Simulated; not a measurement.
# SiTm, r2SCAN: a self-consistent calculation at fixed positions

Program: an electronic-structure code (development build), plane waves with its own PAW datasets. The cell is a crystal's, with a point defect. It was generated, and needn't be a real material.

## Input

Lengths are in Å, energies in eV and positions fractional. Keys for the starting density, mixing and convergence are left out.

```yaml
crystal:
  lattice:
    - [3.725262, 0.092614, -0.017889]
    - [-1.782425, 3.218579, 0.023371]
    - [-0.019364, 0.018031, 4.181157]
  atoms:
    - { symbol: Si, position: [0.675262, 0.301783, 0.491513] }
    - { symbol: Tm, position: [0.027856, 0.01283, 0.028275] }
kpoints:
  mp_grid: { grid: [5, 6, 4], shift: [0.0, 0.0, 0.5] }
magnetization:
  spin_polarized: false
scf:
  occupations: { method: fermi_dirac }
  lower_state_search: standard
hamiltonian:
  pseudopotentials: { kind: paw }
  xc: r2scan
basis:
  ecutwfc: 500
```

## Result

- Free energy: -13561.3186 eV per cell, -6780.6593 eV per atom (its zero depends on the PAW datasets)
- Energy extrapolated to zero smearing: -13561.1627 eV per cell
- Valence electrons: 27
- k-points at the start of the run: 60
- Spin: not polarised

Electrons near each atom are the smooth valence density's integral over a sphere (radii in Å: Si 1.40, Tm 1.40). The spheres may overlap, only waves up to 11 Å⁻¹ are summed, and the values aren't ionic charges.

| Atom | Electrons |
|---|---|
| Si 1 | 3.10 |
| Tm 2 | 20.86 |

Long-wave Fourier components of the smooth valence density, as its integral over the cell times exp(-iG·r), in electrons:

| h k l | d, Å | Re | Im |
|---|---|---|---|
| 0 0 1 | 4.181 | 15.9 | -3.39 |
| 1 0 0 | 3.304 | 15.7 | -1.58 |
| 0 1 0 | 3.262 | 16.0 | -2.72 |
| 1 -1 0 | 3.166 | 15.3 | -2.49 |
| 1 0 -1 | 2.597 | 14.6 | -0.39 |
| 1 0 1 | 2.587 | 13.8 | -5.34 |
| 0 1 1 | 2.583 | 14.0 | -3.21 |
| 0 1 -1 | 2.561 | 14.4 | 1.79 |
| 1 -1 -1 | 2.539 | 14.5 | 1.40 |
| 1 -1 1 | 2.509 | 13.9 | -3.53 |
| 0 0 2 | 2.090 | 11.3 | -4.22 |
| 1 1 0 | 1.919 | 10.9 | -2.83 |
| 2 -1 0 | 1.861 | 10.4 | -2.89 |
| 1 -2 0 | 1.838 | 10.7 | -0.16 |

This state isn't known to be the ground state.
